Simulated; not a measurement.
# Ce2Cd2Cs2Se6, LDA +U: a self-consistent calculation at fixed positions

Program: an electronic-structure code (development build), plane waves with its own PAW datasets. The cell matches entry 4313789 of the Crystallography Open Database, at 1.016 times its volume per atom.

## Input

Lengths are in Å, energies in eV and positions fractional. Keys for the starting density, mixing and convergence are left out.

```yaml
crystal:
  lattice:
    - [4.411122, 0.0, 0.0]
    - [2.205561, -7.919775, 0.0]
    - [0.0, 0.0, -11.48301]
  atoms:
    - { symbol: Ce, position: [0.0, 0.0, 0.0] }
    - { symbol: Ce, position: [0.0, 0.0, 0.5] }
    - { symbol: Cd, position: [0.45987, 0.08026, 0.75] }
    - { symbol: Cd, position: [0.54013, 0.91974, 0.25] }
    - { symbol: Cs, position: [0.74216, 0.51568, 0.75] }
    - { symbol: Cs, position: [0.25784, 0.48432, 0.25] }
    - { symbol: Se, position: [0.06045, 0.8791, 0.75] }
    - { symbol: Se, position: [0.93955, 0.1209, 0.25] }
    - { symbol: Se, position: [0.37639, 0.24722, 0.94648] }
    - { symbol: Se, position: [0.62361, 0.75278, 0.44648] }
    - { symbol: Se, position: [0.62361, 0.75278, 0.05352] }
    - { symbol: Se, position: [0.37639, 0.24722, 0.55352] }
kpoints:
  mp_grid: { grid: [4, 3, 2], shift: [0.5, 0.0, 0.5] }
magnetization:
  spin_polarized: false
scf:
  occupations: { method: fermi_dirac, width: 0.1253 }
hamiltonian:
  pseudopotentials: { kind: paw }
  xc: lda
  hubbard:
    projectors: all-electron-ortho-atomic
    sites: [{ species: Ce, l: f, u_eff: 5.6 }]
basis:
  ecutwfc: 420
```

## Result

- Free energy: -72351.1769 eV per cell, -6029.2647 eV per atom (its zero depends on the PAW datasets)
- Energy extrapolated to zero smearing: -72351.0142 eV per cell
- Valence electrons: 178
- k-points at the start of the run: 6
- Spin: not polarised

Electrons near each atom are the smooth valence density's integral over a sphere (radii in Å: Ce 1.40, Cd 1.40, Cs 1.40, Se 1.40). The spheres may overlap, only waves up to 11 Å⁻¹ are summed, and the values aren't ionic charges.

| Atom | Electrons |
|---|---|
| Ce 1 | 9.23 |
| Ce 2 | 9.23 |
| Cd 3 | 18.80 |
| Cd 4 | 18.80 |
| Cs 5 | 6.68 |
| Cs 6 | 6.68 |
| Se 7 | 15.06 |
| Se 8 | 15.06 |
| Se 9 | 15.03 |
| Se 10 | 15.03 |
| Se 11 | 15.03 |
| Se 12 | 15.03 |

Eigenvalues of the Hubbard occupation matrices (for one spin):

- Ce 1 4f: 0.00 0.00 0.00 0.01 0.01 0.02 0.52
- Ce 2 4f: 0.00 0.00 0.00 0.01 0.01 0.02 0.52

Long-wave Fourier components of the smooth valence density, as its integral over the cell times exp(-iG·r), in electrons:

| h k l | d, Å | Re | Im |
|---|---|---|---|
| 0 1 0 | 7.920 | 61.0 | 0.00 |
| 0 1 1 | 6.519 | 15.4 | 0.00 |
| 0 1 -1 | 6.519 | -15.4 | 0.00 |
| 0 0 2 | 5.742 | -14.0 | 0.00 |
| 0 1 2 | 4.649 | -21.8 | 0.00 |
| 0 1 -2 | 4.649 | -21.8 | 0.00 |
| 1 0 0 | 4.249 | -30.6 | 0.00 |
| 1 1 0 | 4.249 | -30.6 | 0.00 |
| 1 0 1 | 3.985 | 19.8 | 0.00 |
| 1 0 -1 | 3.985 | -19.8 | 0.00 |
| 1 1 1 | 3.985 | -19.8 | 0.00 |
| 1 1 -1 | 3.985 | 19.8 | 0.00 |
| 0 2 0 | 3.960 | -10.6 | 0.00 |
| 0 2 1 | 3.744 | 3.24 | 0.00 |

This state isn't known to be the ground state.
